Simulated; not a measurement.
# TiLi2O2, a composed functional: a self-consistent calculation at fixed positions

Program: an electronic-structure code (development build), plane waves with its own PAW datasets. The cell is a known structure type with other elements put in, at an estimated volume. It was generated, and needn't be a real material.

## Input

Lengths are in Å, energies in eV and positions fractional. Keys for the starting density, mixing and convergence are left out.

```yaml
crystal:
  lattice:
    - [0.0, 2.952583, 0.0]
    - [3.711818, 0.0, 0.0]
    - [1.855909, 1.476291, -4.641758]
  atoms:
    - { symbol: Ti, position: [0.0, 0.0, 0.0], spin: 1.0 }
    - { symbol: Li, position: [0.265, 0.265, 0.47] }
    - { symbol: Li, position: [0.735, 0.735, 0.53] }
    - { symbol: O, position: [0.643, 0.143, 0.714] }
    - { symbol: O, position: [0.357, 0.857, 0.286] }
kpoints:
  mp_grid: { grid: [6, 5, 4], shift: [0, 0, 0] }
magnetization:
  spin_polarized: true
scf:
  occupations: { method: fermi_dirac }
hamiltonian:
  pseudopotentials: { kind: paw }
  xc: { exchange: pbe, correlation: pbe, exx: { coeff: 0.278 } }
basis:
  ecutwfc: 420
```

## Result

- Free energy: -4048.7482 eV per cell, -809.7496 eV per atom (its zero depends on the PAW datasets)
- Energy extrapolated to zero smearing: -4048.7482 eV per cell
- Valence electrons: 30
- k-points at the start of the run: 62
- Spin: collinear, with every site's spin moment under 0.01 μB

Electrons near each atom are the smooth valence density's integral over a sphere (radii in Å: Ti 1.40, Li 1.40, O 0.95). The spheres may overlap, only waves up to 11 Å⁻¹ are summed, and the values aren't ionic charges.

| Atom | Electrons |
|---|---|
| Ti 1 | 11.50 |
| Li 2 | 4.06 |
| Li 3 | 4.06 |
| O 4 | 5.83 |
| O 5 | 5.83 |

Long-wave Fourier components of the smooth valence density, as its integral over the cell times exp(-iG·r), in electrons:

| h k l | d, Å | Re | Im |
|---|---|---|---|
| 0 0 1 | 4.642 | 2.43 | 0.00 |
| 0 1 0 | 3.446 | 13.6 | 0.00 |
| 0 1 1 | 3.446 | 13.6 | 0.00 |
| 1 0 0 | 2.814 | 1.22 | 0.00 |
| 1 0 1 | 2.814 | 1.22 | 0.00 |
| 0 1 2 | 2.377 | -0.09 | 0.00 |
| 0 1 -1 | 2.377 | -0.09 | 0.00 |
| 0 0 2 | 2.321 | 2.29 | 0.00 |
| 1 1 1 | 2.311 | 1.64 | 0.00 |
| 1 -1 0 | 2.311 | 1.64 | 0.00 |
| 1 0 2 | 2.136 | 12.3 | 0.00 |
| 1 0 -1 | 2.136 | 12.3 | 0.00 |
| 1 1 2 | 2.069 | 3.45 | 0.00 |
| 1 1 0 | 2.069 | 3.45 | 0.00 |

This state isn't known to be the ground state.
